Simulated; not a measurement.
# O2CoLi, CAM-B3LYP: a self-consistent calculation at fixed positions

Program: an electronic-structure code (development build), plane waves with its own PAW datasets. The cell matches entry 1533825 of the Crystallography Open Database, at 1.031 times its volume per atom.

## Input

Lengths are in Å, energies in eV and positions fractional. Keys for the starting density, mixing and convergence are left out.

```yaml
crystal:
  lattice:
    - [1.421506, 2.462115, 0.0]
    - [-1.421506, 2.462115, 0.0]
    - [0.0, -1.64141, 4.730947]
  atoms:
    - { symbol: O, position: [0.2268, 0.2268, 0.6804] }
    - { symbol: O, position: [0.7732, 0.7732, 0.3196] }
    - { symbol: Co, position: [0.0, 0.0, 0.0], spin: 3.0 }
    - { symbol: Li, position: [0.5, 0.5, 0.5] }
kpoints:
  mp_grid: { grid: [7, 7, 4], shift: [0, 0, 0] }
magnetization:
  spin_polarized: true
scf:
  occupations: { method: fermi_dirac }
hamiltonian:
  pseudopotentials: { kind: paw }
  xc: cam_b3lyp
basis:
  ecutwfc: 420
```

## Result

- Free energy: -6473.9027 eV per cell, -1618.4757 eV per atom (its zero depends on the PAW datasets)
- Energy extrapolated to zero smearing: -6473.9027 eV per cell
- Valence electrons: 32
- k-points at the start of the run: 60
- Spin: collinear
- Total spin moment of the cell: about 4.0 μB

Electrons near each atom are the smooth valence density's integral over a sphere (radii in Å: O 0.95, Co 1.39, Li 1.40). The spheres may overlap, only waves up to 11 Å⁻¹ are summed, and the values aren't ionic charges. The spin moments are the program's own, from other spheres that don't overlap.

| Atom | Electrons | Spin moment, μB |
|---|---|---|
| O 1 | 5.64 | 0.50 |
| O 2 | 5.64 | 0.50 |
| Co 3 | 16.01 | 2.95 |
| Li 4 | 5.46 | 0.01 |

Long-wave Fourier components of the smooth valence density, as its integral over the cell times exp(-iG·r), in electrons:

| h k l | d, Å | Re | Im |
|---|---|---|---|
| 0 0 1 | 4.731 | 7.57 | 0.00 |
| 1 1 -1 | 2.426 | 10.3 | 0.00 |
| 0 1 0 | 2.426 | 10.3 | 0.00 |
| 1 0 0 | 2.426 | 10.3 | 0.00 |
| 0 0 2 | 2.365 | 7.66 | 0.00 |
| 0 1 -1 | 2.326 | 5.37 | 0.00 |
| 1 0 -1 | 2.326 | 5.37 | 0.00 |
| 1 1 0 | 2.326 | 5.30 | 0.00 |
| 0 1 1 | 2.023 | 16.2 | 0.00 |
| 1 0 1 | 2.023 | 16.2 | 0.00 |
| 1 1 -2 | 2.023 | 16.3 | 0.00 |
| 0 1 -2 | 1.860 | 11.1 | 0.00 |
| 1 0 -2 | 1.860 | 11.1 | 0.00 |
| 1 1 1 | 1.860 | 11.0 | 0.00 |

This state isn't known to be the ground state. A hybrid can settle in a wrong state on a partly filled d or f shell, so these values are doubtful.
